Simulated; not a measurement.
# Sb2Ir2O6, PBE: a self-consistent calculation at fixed positions

Program: an electronic-structure code (development build), plane waves with its own PAW datasets. The cell is a known structure type with other elements put in, at an estimated volume. It was generated, and needn't be a real material.

## Input

Lengths are in Å, energies in eV and positions fractional. Keys for the starting density, mixing and convergence are left out.

```yaml
crystal:
  lattice:
    - [3.20971478, 0.0, 0.0]
    - [1.60485688, -5.04503317, 0.0]
    - [0.0, 0.0, -7.45614798]
  atoms:
    - { symbol: Sb, position: [0.2496, 0.5008, 0.75] }
    - { symbol: Sb, position: [0.7504, 0.4992, 0.25] }
    - { symbol: Ir, position: [0.0, 0.0, 0.0] }
    - { symbol: Ir, position: [0.0, 0.0, 0.5] }
    - { symbol: O, position: [0.92512, 0.14976, 0.75] }
    - { symbol: O, position: [0.07488, 0.85024, 0.25] }
    - { symbol: O, position: [0.62673, 0.74654, 0.95006] }
    - { symbol: O, position: [0.37327, 0.25346, 0.45006] }
    - { symbol: O, position: [0.37327, 0.25346, 0.04994] }
    - { symbol: O, position: [0.62673, 0.74654, 0.54994] }
kpoints:
  mp_grid: { grid: [6, 4, 3], shift: [0.5, 0.0, 0.0] }
magnetization:
  spin_polarized: false
scf:
  occupations: { method: fermi_dirac }
hamiltonian:
  pseudopotentials: { kind: paw }
  xc: pbe
basis:
  ecutwfc: 420
```

## Result

- Free energy: -40236.0127 eV per cell, -4023.6013 eV per atom (its zero depends on the PAW datasets)
- Energy extrapolated to zero smearing: -40235.9940 eV per cell
- Valence electrons: 100
- k-points at the start of the run: 24
- Spin: not polarised

Electrons near each atom are the smooth valence density's integral over a sphere (radii in Å: Sb 1.40, Ir 1.40, O 0.95). The spheres may overlap, only waves up to 11 Å⁻¹ are summed, and the values aren't ionic charges.

| Atom | Electrons |
|---|---|
| Sb 1 | 12.78 |
| Sb 2 | 12.78 |
| Ir 3 | 16.32 |
| Ir 4 | 16.32 |
| O 5 | 5.70 |
| O 6 | 5.70 |
| O 7 | 5.63 |
| O 8 | 5.63 |
| O 9 | 5.63 |
| O 10 | 5.63 |

Long-wave Fourier components of the smooth valence density, as its integral over the cell times exp(-iG·r), in electrons:

| h k l | d, Å | Re | Im |
|---|---|---|---|
| 0 1 0 | 5.045 | 9.65 | 0.00 |
| 0 1 1 | 4.178 | 1.78 | 0.00 |
| 0 1 -1 | 4.178 | -1.78 | 0.00 |
| 0 0 2 | 3.728 | 9.12 | 0.00 |
| 1 1 0 | 3.059 | 15.6 | 0.00 |
| 1 0 0 | 3.059 | 15.6 | 0.00 |
| 0 1 2 | 2.998 | 31.6 | 0.00 |
| 0 1 -2 | 2.998 | 31.6 | 0.00 |
| 1 0 1 | 2.830 | 9.10 | 0.00 |
| 1 0 -1 | 2.830 | -9.10 | 0.00 |
| 1 1 1 | 2.830 | -9.10 | 0.00 |
| 1 1 -1 | 2.830 | 9.10 | 0.00 |
| 0 2 0 | 2.522 | 13.4 | 0.00 |
| 0 2 1 | 2.389 | 7.37 | 0.00 |

This state isn't known to be the ground state.
